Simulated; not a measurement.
# Bi2O2I2, PBE: a self-consistent calculation at fixed positions

Program: an electronic-structure code (development build), plane waves with its own PAW datasets. The cell is strained, with displaced atoms. It was generated, and needn't be a real material.

## Input

Lengths are in Å, energies in eV and positions fractional. Keys for the starting density, mixing and convergence are left out.

```yaml
crystal:
  lattice:
    - [4.034236, -0.002882, -0.001524]
    - [-0.002882, 4.036447, 0.003751]
    - [-0.00349, 0.008592, 9.264003]
  atoms:
    - { symbol: Bi, position: [0.019894, 0.503562, 0.138522] }
    - { symbol: Bi, position: [0.530722, 0.009005, 0.870459] }
    - { symbol: O, position: [0.9936, 0.978742, 0.004783] }
    - { symbol: O, position: [0.512336, 0.510533, 0.99997] }
    - { symbol: I, position: [0.026435, 0.486762, 0.688826] }
    - { symbol: I, position: [0.530046, 0.029044, 0.324876] }
kpoints:
  mp_grid: { grid: [5, 5, 2], shift: [0.5, 0.0, 0.0] }
magnetization:
  spin_polarized: false
scf:
  occupations: { method: fermi_dirac, width: 0.1417 }
  lower_state_search: "off"
hamiltonian:
  pseudopotentials: { kind: paw }
  xc: pbe
basis:
  ecutwfc: 420
```

## Result

- Free energy: -40954.3674 eV per cell, -6825.7279 eV per atom (its zero depends on the PAW datasets)
- Energy extrapolated to zero smearing: -40954.3671 eV per cell
- Valence electrons: 76
- k-points at the start of the run: 26
- Spin: not polarised

Electrons near each atom are the smooth valence density's integral over a sphere (radii in Å: Bi 1.40, O 0.95, I 1.40). The spheres may overlap, only waves up to 11 Å⁻¹ are summed, and the values aren't ionic charges.

| Atom | Electrons |
|---|---|
| Bi 1 | 12.58 |
| Bi 2 | 12.61 |
| O 3 | 5.63 |
| O 4 | 5.61 |
| I 5 | 15.12 |
| I 6 | 15.11 |

Long-wave Fourier components of the smooth valence density, as its integral over the cell times exp(-iG·r), in electrons:

| h k l | d, Å | Re | Im |
|---|---|---|---|
| 0 0 1 | 9.264 | 16.7 | -0.11 |
| 0 0 2 | 4.632 | -9.30 | 1.33 |
| 0 1 0 | 4.036 | -0.21 | -2.64 |
| 1 0 0 | 4.034 | 0.17 | 1.55 |
| 0 1 1 | 3.703 | -0.95 | -5.37 |
| 1 0 -1 | 3.700 | -1.04 | -6.43 |
| 0 1 -1 | 3.698 | -0.05 | 9.59 |
| 1 0 1 | 3.698 | 2.19 | 8.00 |
| 0 0 3 | 3.088 | 15.5 | -1.84 |
| 0 1 2 | 3.046 | 3.80 | 33.3 |
| 1 0 -2 | 3.043 | 2.97 | 31.7 |
| 1 0 2 | 3.041 | -7.38 | -30.2 |
| 0 1 -2 | 3.040 | 0.70 | -28.0 |
| 1 -1 0 | 2.856 | -25.1 | 3.75 |

This state isn't known to be the ground state.
